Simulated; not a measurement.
# Cd6Ho2, PBE: a self-consistent calculation at fixed positions

Program: an electronic-structure code (development build), plane waves with its own PAW datasets. The cell is a known structure type with other elements put in, then strained and with its atoms displaced. It was generated, and needn't be a real material.

## Input

Lengths are in Å, energies in eV and positions fractional. Keys for the starting density, mixing and convergence are left out.

```yaml
crystal:
  lattice:
    - [3.382936, 5.373532, -0.069675]
    - [3.583464, -5.50355, 0.088465]
    - [-0.012903, 0.070409, -5.01806]
  atoms:
    - { symbol: Cd, position: [0.809916, 0.140128, 0.776663] }
    - { symbol: Cd, position: [0.140964, 0.830881, 0.232569] }
    - { symbol: Ho, position: [0.354835, 0.666155, 0.773221] }
    - { symbol: Ho, position: [0.599828, 0.311377, 0.257643] }
    - { symbol: Cd, position: [0.323842, 0.119708, 0.763024] }
    - { symbol: Cd, position: [0.703282, 0.884535, 0.262026] }
    - { symbol: Cd, position: [0.142262, 0.316854, 0.239709] }
    - { symbol: Cd, position: [0.88219, 0.70465, 0.745386] }
kpoints:
  mp_grid: { grid: [3, 3, 4], shift: [0.0, 0.5, 0.0] }
magnetization:
  spin_polarized: false
scf:
  occupations: { method: fermi_dirac }
  lower_state_search: "off"
hamiltonian:
  pseudopotentials: { kind: paw }
  xc: pbe
basis:
  ecutwfc: 420
```

## Result

- Free energy: -72162.3873 eV per cell, -9020.2984 eV per atom (its zero depends on the PAW datasets)
- Energy extrapolated to zero smearing: -72161.6543 eV per cell
- Valence electrons: 162
- k-points at the start of the run: 19
- Spin: not polarised

Electrons near each atom are the smooth valence density's integral over a sphere (radii in Å: Cd 1.40, Ho 1.40). The spheres may overlap, only waves up to 11 Å⁻¹ are summed, and the values aren't ionic charges.

| Atom | Electrons |
|---|---|
| Cd 1 | 18.78 |
| Cd 2 | 18.81 |
| Ho 3 | 18.93 |
| Ho 4 | 18.95 |
| Cd 5 | 18.85 |
| Cd 6 | 18.81 |
| Cd 7 | 18.79 |
| Cd 8 | 18.79 |

Long-wave Fourier components of the smooth valence density, as its integral over the cell times exp(-iG·r), in electrons:

| h k l | d, Å | Re | Im |
|---|---|---|---|
| 0 1 0 | 5.964 | 18.0 | 1.16 |
| 1 0 0 | 5.767 | 2.96 | -1.72 |
| 1 -1 0 | 5.434 | 2.02 | -2.77 |
| 0 0 1 | 5.016 | 7.15 | -0.29 |
| 0 1 -1 | 3.876 | 12.3 | -2.83 |
| 1 0 1 | 3.806 | 2.63 | -6.08 |
| 0 1 1 | 3.803 | -9.41 | 1.16 |
| 1 0 -1 | 3.764 | -0.05 | -2.84 |
| 1 -1 1 | 3.739 | -3.07 | -3.53 |
| 1 -1 -1 | 3.635 | -1.74 | 8.42 |
| 1 1 0 | 3.481 | 2.57 | 19.6 |
| 1 -2 0 | 3.264 | -2.66 | -2.27 |
| 2 -1 0 | 3.166 | -3.82 | 1.33 |
| 0 2 0 | 2.982 | -43.7 | -1.39 |

This state isn't known to be the ground state.
